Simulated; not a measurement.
# Cr2S2Tl, revPBE with spin-orbit coupling: a self-consistent calculation at fixed positions

Program: an electronic-structure code (development build), plane waves with its own PAW datasets. The cell is a known structure type with other elements put in, at an estimated volume. It was generated, and needn't be a real material.

## Input

Lengths are in Å, energies in eV and positions fractional. Keys for the starting density, mixing and convergence are left out.

```yaml
crystal:
  lattice:
    - [0.0, 3.87271952, 0.0]
    - [3.87271952, 0.0, 0.0]
    - [1.93636026, 1.93636026, -6.52091673]
  atoms:
    - { symbol: Cr, position: [0.75, 0.25, 0.5], spin: 3, spin_axis: [0.27378, 0.27378, -0.922] }
    - { symbol: Cr, position: [0.25, 0.75, 0.5], spin: -3, spin_axis: [0.27378, 0.27378, -0.922] }
    - { symbol: S, position: [0.36, 0.36, 0.28] }
    - { symbol: S, position: [0.64, 0.64, 0.72] }
    - { symbol: Tl, position: [0.0, 0.0, 0.0] }
kpoints:
  mp_grid: { grid: [5, 5, 3], shift: [0.0, 0.0, 0.0] }
magnetization:
  noncollinear: true
  spin_orbit: true
scf:
  occupations: { method: fermi_dirac }
hamiltonian:
  pseudopotentials: { kind: paw_fr }
  xc: revpbe
basis:
  ecutwfc: 420
```

## Result

- Free energy: -20063.7265 eV per cell, -4012.7453 eV per atom (its zero depends on the PAW datasets)
- Energy extrapolated to zero smearing: -20063.6803 eV per cell
- Valence electrons: 53
- k-points at the start of the run: 45
- Spin: spinor wavefunctions
- Total spin moment of the cell: about (0.0, 0.0, 0.0) μB

Electrons near each atom are the smooth valence density's integral over a sphere (radii in Å: Cr 1.40, S 1.32, Tl 1.40). The spheres may overlap, only waves up to 11 Å⁻¹ are summed, and the values aren't ionic charges. The spin moments are the program's own, under a smooth weight round each atom that overlaps its neighbours', so an atom can show some of a neighbour's spin and they needn't add up to the total.

| Atom | Electrons | Spin moment (x, y, z), μB |
|---|---|---|
| Cr 1 | 13.44 | 1.85, 1.85, -0.12 |
| Cr 2 | 13.44 | -1.85, -1.85, 0.12 |
| S 3 | 5.48 | 0.00, 0.00, 0.00 |
| S 4 | 5.48 | 0.00, 0.00, 0.00 |
| Tl 5 | 11.17 | 0.00, 0.00, 0.00 |

Long-wave Fourier components of the smooth valence density, as its integral over the cell times exp(-iG·r), in electrons:

| h k l | d, Å | Re | Im |
|---|---|---|---|
| 0 0 1 | 6.521 | -16.2 | 0.00 |
| 0 1 1 | 3.712 | 3.88 | 0.00 |
| 1 0 1 | 3.712 | 3.88 | 0.00 |
| 0 1 0 | 3.712 | 3.88 | 0.00 |
| 1 0 0 | 3.712 | 3.88 | 0.00 |
| 0 0 2 | 3.260 | 21.8 | 0.00 |
| 0 1 2 | 2.892 | 10.9 | 0.00 |
| 1 0 2 | 2.892 | 10.9 | 0.00 |
| 0 1 -1 | 2.892 | 10.9 | 0.00 |
| 1 0 -1 | 2.892 | 10.9 | 0.00 |
| 1 -1 0 | 2.738 | -6.85 | 0.00 |
| 1 1 1 | 2.738 | -6.85 | 0.00 |
| 1 1 2 | 2.525 | 21.5 | 0.00 |
| 1 -1 1 | 2.525 | 21.5 | 0.00 |

This state isn't known to be the ground state.
